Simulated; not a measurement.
# Hf6Re8, r2SCAN: a self-consistent calculation at fixed positions

Program: an electronic-structure code (development build), plane waves with its own PAW datasets. The cell is a known structure type with other elements put in, at an estimated volume. It was generated, and needn't be a real material.

## Input

Lengths are in Å, energies in eV and positions fractional. Keys for the starting density, mixing and convergence are left out.

```yaml
crystal:
  lattice:
    - [6.359793, 3.671827, 1.825076]
    - [-6.359793, 3.671827, 1.825076]
    - [0.0, -7.343654, 1.825076]
  atoms:
    - { symbol: Hf, position: [0.28157, 0.40395, 0.02575] }
    - { symbol: Hf, position: [0.02575, 0.28157, 0.40395] }
    - { symbol: Hf, position: [0.40395, 0.02575, 0.28157] }
    - { symbol: Hf, position: [0.71843, 0.59605, 0.97425] }
    - { symbol: Hf, position: [0.97425, 0.71843, 0.59605] }
    - { symbol: Hf, position: [0.59605, 0.97425, 0.71843] }
    - { symbol: Re, position: [0.5, 0.5, 0.5] }
    - { symbol: Re, position: [0.0, 0.0, 0.0] }
    - { symbol: Re, position: [0.55027, 0.22279, 0.0601] }
    - { symbol: Re, position: [0.0601, 0.55027, 0.22279] }
    - { symbol: Re, position: [0.22279, 0.0601, 0.55027] }
    - { symbol: Re, position: [0.44973, 0.77721, 0.9399] }
    - { symbol: Re, position: [0.9399, 0.44973, 0.77721] }
    - { symbol: Re, position: [0.77721, 0.9399, 0.44973] }
kpoints:
  mp_grid: { grid: [4, 4, 4], shift: [0.5, 0.5, 0.5] }
magnetization:
  spin_polarized: false
scf:
  occupations: { method: fermi_dirac }
  lower_state_search: "off"
hamiltonian:
  pseudopotentials: { kind: paw }
  xc: r2scan
basis:
  ecutwfc: 500
```

## Result

- Free energy: -181443.0818 eV per cell, -12960.2201 eV per atom (its zero depends on the PAW datasets)
- Energy extrapolated to zero smearing: -181442.8515 eV per cell
- Valence electrons: 276
- k-points at the start of the run: 12
- Spin: not polarised

Electrons near each atom are the smooth valence density's integral over a sphere (radii in Å: Hf 1.40, Re 1.40). The spheres may overlap, only waves up to 11 Å⁻¹ are summed, and the values aren't ionic charges.

| Atom | Electrons |
|---|---|
| Hf 1 | 24.15 |
| Hf 2 | 24.15 |
| Hf 3 | 24.15 |
| Hf 4 | 24.15 |
| Hf 5 | 24.15 |
| Hf 6 | 24.15 |
| Re 7 | 13.67 |
| Re 8 | 13.83 |
| Re 9 | 13.70 |
| Re 10 | 13.70 |
| Re 11 | 13.70 |
| Re 12 | 13.70 |
| Re 13 | 13.70 |
| Re 14 | 13.70 |

Long-wave Fourier components of the smooth valence density, as its integral over the cell times exp(-iG·r), in electrons:

| h k l | d, Å | Re | Im |
|---|---|---|---|
| 0 1 -1 | 6.360 | -0.40 | 0.00 |
| 1 0 -1 | 6.360 | -0.40 | 0.00 |
| 1 -1 0 | 6.360 | -0.40 | 0.00 |
| 0 0 1 | 4.903 | 2.11 | 0.00 |
| 0 1 0 | 4.903 | 2.11 | 0.00 |
| 1 0 0 | 4.903 | 2.11 | 0.00 |
| 1 1 -1 | 3.883 | 12.6 | 0.00 |
| 1 -1 1 | 3.883 | 12.6 | 0.00 |
| 1 -1 -1 | 3.883 | 12.6 | 0.00 |
| 1 -2 1 | 3.672 | -12.1 | 0.00 |
| 2 -1 -1 | 3.672 | -12.1 | 0.00 |
| 1 1 -2 | 3.672 | -12.1 | 0.00 |
| 0 2 -1 | 3.314 | 15.0 | 0.00 |
| 1 0 -2 | 3.314 | 15.0 | 0.00 |

This state isn't known to be the ground state.
